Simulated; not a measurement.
# Se4Na4K4, a composed functional: a self-consistent calculation at fixed positions

Program: an electronic-structure code (development build), plane waves with its own PAW datasets. The cell is a known structure type with other elements put in, at an estimated volume, with no exact symmetry. It was generated, and needn't be a real material.

## Input

Lengths are in Å, energies in eV and positions fractional. Keys for the starting density, mixing and convergence are left out.

```yaml
crystal:
  lattice:
    - [7.85091779, 9.544e-05, 0.00012427]
    - [5.667e-05, 4.68931665, -0.00010737]
    - [0.00013421, -0.00019286, 8.42285873]
  atoms:
    - { symbol: Se, position: [0.219415, 0.283444, 0.436019] }
    - { symbol: Se, position: [0.284722, 0.724702, 0.884581] }
    - { symbol: Se, position: [0.722947, 0.211532, 0.094649] }
    - { symbol: Se, position: [0.805651, 0.768387, 0.619139] }
    - { symbol: Na, position: [0.361023, 0.231011, 0.094398] }
    - { symbol: Na, position: [0.171105, 0.843029, 0.592781] }
    - { symbol: Na, position: [0.842236, 0.268938, 0.451367] }
    - { symbol: Na, position: [0.664268, 0.703628, 0.921175] }
    - { symbol: K, position: [0.500653, 0.234658, 0.716981] }
    - { symbol: K, position: [0.999907, 0.751786, 0.190024] }
    - { symbol: K, position: [0.973045, 0.215526, 0.824843] }
    - { symbol: K, position: [0.526317, 0.757657, 0.313263] }
kpoints:
  mp_grid: { grid: [3, 4, 2], shift: [0.5, 0.5, 0.0] }
magnetization:
  spin_polarized: false
scf:
  occupations: { method: fermi_dirac, width: 0.0285 }
  lower_state_search: "off"
hamiltonian:
  pseudopotentials: { kind: paw }
  xc: { exchange: r2scan, correlation: pbesol }
basis:
  ecutwfc: 500
```

## Result

- Free energy: -34096.8103 eV per cell, -2841.4009 eV per atom (its zero depends on the PAW datasets)
- Energy extrapolated to zero smearing: -34096.8103 eV per cell
- Valence electrons: 136
- k-points at the start of the run: 12
- Spin: not polarised

Electrons near each atom are the smooth valence density's integral over a sphere (radii in Å: Se 1.40, Na 1.40, K 1.40). The spheres may overlap, only waves up to 11 Å⁻¹ are summed, and the values aren't ionic charges.

| Atom | Electrons |
|---|---|
| Se 1 | 15.11 |
| Se 2 | 15.11 |
| Se 3 | 15.15 |
| Se 4 | 15.16 |
| Na 5 | 8.27 |
| Na 6 | 8.47 |
| Na 7 | 8.33 |
| Na 8 | 8.35 |
| K 9 | 7.88 |
| K 10 | 7.84 |
| K 11 | 7.88 |
| K 12 | 7.85 |

Long-wave Fourier components of the smooth valence density, as the integral over the cell of the density times exp(-iG·r), in electrons:

| h k l | d, Å | Re | Im |
|---|---|---|---|
| 0 0 1 | 8.423 | -0.03 | 7.65 |
| 1 0 0 | 7.851 | 1.16 | 2.52 |
| 1 0 1 | 5.743 | -13.9 | 7.32 |
| 1 0 -1 | 5.743 | -17.3 | 2.52 |
| 0 1 0 | 4.689 | 4.37 | -0.86 |
| 0 0 2 | 4.211 | 13.8 | -3.26 |
| 0 1 -1 | 4.097 | 18.4 | 0.33 |
| 0 1 1 | 4.097 | -20.2 | 3.19 |
| 1 1 0 | 4.026 | 2.62 | 4.27 |
| 1 -1 0 | 4.026 | 2.14 | 1.01 |
| 2 0 0 | 3.925 | -33.1 | 5.91 |
| 1 0 2 | 3.711 | 26.5 | -6.15 |
| 1 0 -2 | 3.711 | -19.7 | 1.98 |
| 1 1 -1 | 3.632 | 16.8 | -1.49 |

This state isn't known to be the ground state.
